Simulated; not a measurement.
# HfLi2Te6, PBE: a self-consistent calculation at fixed positions

Program: an electronic-structure code (development build), plane waves with its own PAW datasets. The cell is a known structure type with other elements put in, at an estimated volume. It was generated, and needn't be a real material.

## Input

Lengths are in Å, energies in eV and positions fractional. Keys for the starting density, mixing and convergence are left out.

```yaml
crystal:
  lattice:
    - [3.275845, 5.673926, 0.0]
    - [-3.275845, 5.673926, 0.0]
    - [0.0, 0.0, 6.11722]
  atoms:
    - { symbol: Hf, position: [0.0, 0.0, 0.0] }
    - { symbol: Li, position: [0.3333, 0.3334, 0.5] }
    - { symbol: Li, position: [0.6667, 0.6666, 0.5] }
    - { symbol: Te, position: [0.0, 0.3278, 0.2554] }
    - { symbol: Te, position: [0.6722, 0.0, 0.2554] }
    - { symbol: Te, position: [0.3278, 0.6722, 0.2554] }
    - { symbol: Te, position: [0.6722, 0.3278, 0.7446] }
    - { symbol: Te, position: [0.3278, 0.0, 0.7446] }
    - { symbol: Te, position: [0.0, 0.6722, 0.7446] }
kpoints:
  mp_grid: { grid: [3, 3, 3], shift: [0.0, 0.0, 0.5] }
magnetization:
  spin_polarized: false
scf:
  occupations: { method: fermi_dirac }
  lower_state_search: "off"
hamiltonian:
  pseudopotentials: { kind: paw }
  xc: pbe
basis:
  ecutwfc: 420
```

## Result

- Free energy: -58011.9483 eV per cell, -6445.7720 eV per atom (its zero depends on the PAW datasets)
- Energy extrapolated to zero smearing: -58011.7973 eV per cell
- Valence electrons: 128
- k-points at the start of the run: 10
- Spin: not polarised

Electrons near each atom are the smooth valence density's integral over a sphere (radii in Å: Hf 1.40, Li 1.40, Te 1.40). The spheres may overlap, only waves up to 11 Å⁻¹ are summed, and the values aren't ionic charges.

| Atom | Electrons |
|---|---|
| Hf 1 | 24.40 |
| Li 2 | 3.11 |
| Li 3 | 3.11 |
| Te 4 | 14.11 |
| Te 5 | 14.11 |
| Te 6 | 14.11 |
| Te 7 | 14.11 |
| Te 8 | 14.11 |
| Te 9 | 14.11 |

Long-wave Fourier components of the smooth valence density, as its integral over the cell times exp(-iG·r), in electrons:

| h k l | d, Å | Re | Im |
|---|---|---|---|
| 0 0 1 | 6.117 | 15.3 | 0.00 |
| 0 1 0 | 5.674 | 21.9 | 0.00 |
| 1 0 0 | 5.674 | 21.9 | 0.00 |
| 1 1 0 | 5.674 | 21.9 | 0.00 |
| 0 1 1 | 4.160 | 22.8 | 0.00 |
| 0 1 -1 | 4.160 | 22.8 | 0.00 |
| 1 0 1 | 4.160 | 22.8 | 0.00 |
| 1 0 -1 | 4.160 | 22.8 | 0.00 |
| 1 1 1 | 4.160 | 22.8 | 0.00 |
| 1 1 -1 | 4.160 | 22.8 | 0.00 |
| 1 2 0 | 3.276 | -7.83 | 0.00 |
| 1 -1 0 | 3.276 | -7.83 | 0.00 |
| 2 1 0 | 3.276 | -7.83 | 0.00 |
| 0 0 2 | 3.059 | -35.7 | 0.00 |

This state isn't known to be the ground state.
